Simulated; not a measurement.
# Re2ZnSnS4, r2SCAN: a self-consistent calculation at fixed positions

Program: an electronic-structure code (development build), plane waves with its own PAW datasets. The cell is a known structure type with other elements put in, then strained and with its atoms displaced. It was generated, and needn't be a real material.

## Input

Lengths are in Å, energies in eV and positions fractional. Keys for the starting density, mixing and convergence are left out.

```yaml
crystal:
  lattice:
    - [0.162173, 5.554878, 0.02122]
    - [5.524646, 0.162173, -0.05206]
    - [2.89538, 2.837342, -5.621441]
  atoms:
    - { symbol: Re, position: [0.992062, 0.996079, 0.998085] }
    - { symbol: Re, position: [0.79105, 0.28148, 0.458167] }
    - { symbol: Zn, position: [0.254494, 0.74558, 0.519969] }
    - { symbol: Sn, position: [0.507981, 0.473775, 0.016695] }
    - { symbol: S, position: [0.396729, 0.868071, 0.738855] }
    - { symbol: S, position: [0.090571, 0.12483, 0.256151] }
    - { symbol: S, position: [0.911894, 0.448816, 0.722071] }
    - { symbol: S, position: [0.643049, 0.631241, 0.202467] }
kpoints:
  mp_grid: { grid: [4, 4, 3], shift: [0.0, 0.0, 0.0] }
magnetization:
  spin_polarized: false
scf:
  occupations: { method: fermi_dirac }
  lower_state_search: "off"
hamiltonian:
  pseudopotentials: { kind: paw }
  xc: r2scan
basis:
  ecutwfc: 500
```

## Result

- Free energy: -34744.9278 eV per cell, -4343.1160 eV per atom (its zero depends on the PAW datasets)
- Energy extrapolated to zero smearing: -34744.8392 eV per cell
- Valence electrons: 80
- k-points at the start of the run: 26
- Spin: not polarised

Electrons near each atom are the smooth valence density's integral over a sphere (radii in Å: Re 1.40, Zn 1.40, Sn 1.40, S 1.32). The spheres may overlap, only waves up to 11 Å⁻¹ are summed, and the values aren't ionic charges.

| Atom | Electrons |
|---|---|
| Re 1 | 13.47 |
| Re 2 | 13.70 |
| Zn 3 | 11.46 |
| Sn 4 | 12.57 |
| S 5 | 5.43 |
| S 6 | 5.77 |
| S 7 | 5.58 |
| S 8 | 5.74 |

Long-wave Fourier components of the smooth valence density, as its integral over the cell times exp(-iG·r), in electrons:

| h k l | d, Å | Re | Im |
|---|---|---|---|
| 0 0 1 | 5.605 | 1.49 | -2.91 |
| 1 0 0 | 4.989 | 4.82 | 3.07 |
| 0 1 1 | 4.988 | -3.38 | 1.06 |
| 1 0 1 | 4.955 | 2.47 | 0.72 |
| 0 1 0 | 4.913 | -2.71 | -0.85 |
| 1 1 1 | 4.032 | 0.27 | 1.01 |
| 1 -1 0 | 3.802 | 0.00 | -0.35 |
| 1 1 2 | 3.285 | 34.2 | 10.1 |
| 1 1 0 | 3.261 | 32.2 | -13.3 |
| 1 -1 -1 | 3.174 | 34.9 | 7.92 |
| 0 1 2 | 3.122 | 6.54 | 1.94 |
| 1 -1 1 | 3.119 | 35.2 | -12.9 |
| 1 0 -1 | 3.111 | -6.71 | 2.12 |
| 1 0 2 | 3.087 | -3.67 | 3.33 |

This state isn't known to be the ground state.
